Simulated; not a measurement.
# Nd4Rh8, PBE: a self-consistent calculation at fixed positions

Program: an electronic-structure code (development build), plane waves with its own PAW datasets. The cell is strained, with displaced atoms. It was generated, and needn't be a real material.

## Input

Lengths are in Å, energies in eV and positions fractional. Keys for the starting density, mixing and convergence are left out.

```yaml
crystal:
  lattice:
    - [-3.649829, -0.043835, 3.596657]
    - [3.741242, 0.050061, 3.68807]
    - [0.093895, 7.405824, 0.006226]
  atoms:
    - { symbol: Nd, position: [0.996557, 0.006742, 0.003216] }
    - { symbol: Nd, position: [0.500534, 0.496933, 0.503193] }
    - { symbol: Nd, position: [0.990055, 0.492226, 0.253277] }
    - { symbol: Nd, position: [0.501843, 0.01015, 0.75925] }
    - { symbol: Rh, position: [0.989397, 0.242838, 0.626328] }
    - { symbol: Rh, position: [0.496649, 0.738775, 0.13327] }
    - { symbol: Rh, position: [0.258944, 0.498832, 0.876384] }
    - { symbol: Rh, position: [0.753209, 0.998082, 0.370206] }
    - { symbol: Rh, position: [0.253101, 0.007408, 0.371734] }
    - { symbol: Rh, position: [0.747713, 0.501096, 0.874582] }
    - { symbol: Rh, position: [0.998989, 0.752478, 0.624765] }
    - { symbol: Rh, position: [0.496967, 0.253453, 0.1166] }
kpoints:
  mp_grid: { grid: [4, 4, 3], shift: [0.0, 0.5, 0.0] }
magnetization:
  spin_polarized: false
scf:
  occupations: { method: fermi_dirac }
  lower_state_search: "off"
hamiltonian:
  pseudopotentials: { kind: paw }
  xc: pbe
basis:
  ecutwfc: 420
```

## Result

- Free energy: -80548.8932 eV per cell, -6712.4078 eV per atom (its zero depends on the PAW datasets)
- Energy extrapolated to zero smearing: -80547.9978 eV per cell
- Valence electrons: 192
- k-points at the start of the run: 24
- Spin: not polarised

Electrons near each atom are the smooth valence density's integral over a sphere (radii in Å: Nd 1.40, Rh 1.40). The spheres may overlap, only waves up to 11 Å⁻¹ are summed, and the values aren't ionic charges.

| Atom | Electrons |
|---|---|
| Nd 1 | 11.79 |
| Nd 2 | 11.77 |
| Nd 3 | 11.79 |
| Nd 4 | 11.79 |
| Rh 5 | 16.54 |
| Rh 6 | 16.56 |
| Rh 7 | 16.60 |
| Rh 8 | 16.59 |
| Rh 9 | 16.55 |
| Rh 10 | 16.60 |
| Rh 11 | 16.52 |
| Rh 12 | 16.63 |

Long-wave Fourier components of the smooth valence density, as the integral over the cell of the density times exp(-iG·r), in electrons:

| h k l | d, Å | Re | Im |
|---|---|---|---|
| 0 0 1 | 7.404 | 1.14 | -0.53 |
| 0 1 0 | 5.252 | -0.49 | -2.39 |
| 1 0 0 | 5.123 | -1.04 | 1.54 |
| 0 1 1 | 4.323 | -18.7 | -19.7 |
| 1 0 -1 | 4.246 | -19.9 | -19.1 |
| 0 1 -1 | 4.246 | -20.4 | 17.6 |
| 1 0 1 | 4.180 | -21.1 | 17.3 |
| 0 0 2 | 3.702 | -1.22 | 0.76 |
| 1 -1 0 | 3.694 | 2.91 | -0.23 |
| 1 1 0 | 3.642 | 2.70 | -0.18 |
| 1 -1 -1 | 3.339 | -0.60 | 0.56 |
| 1 -1 1 | 3.272 | 1.91 | -0.51 |
| 1 1 1 | 3.269 | -1.58 | 1.78 |
| 1 1 -1 | 3.266 | 2.37 | -0.43 |

This state isn't known to be the ground state. Spin polarisation was switched off, and a magnetic state may lie much lower.
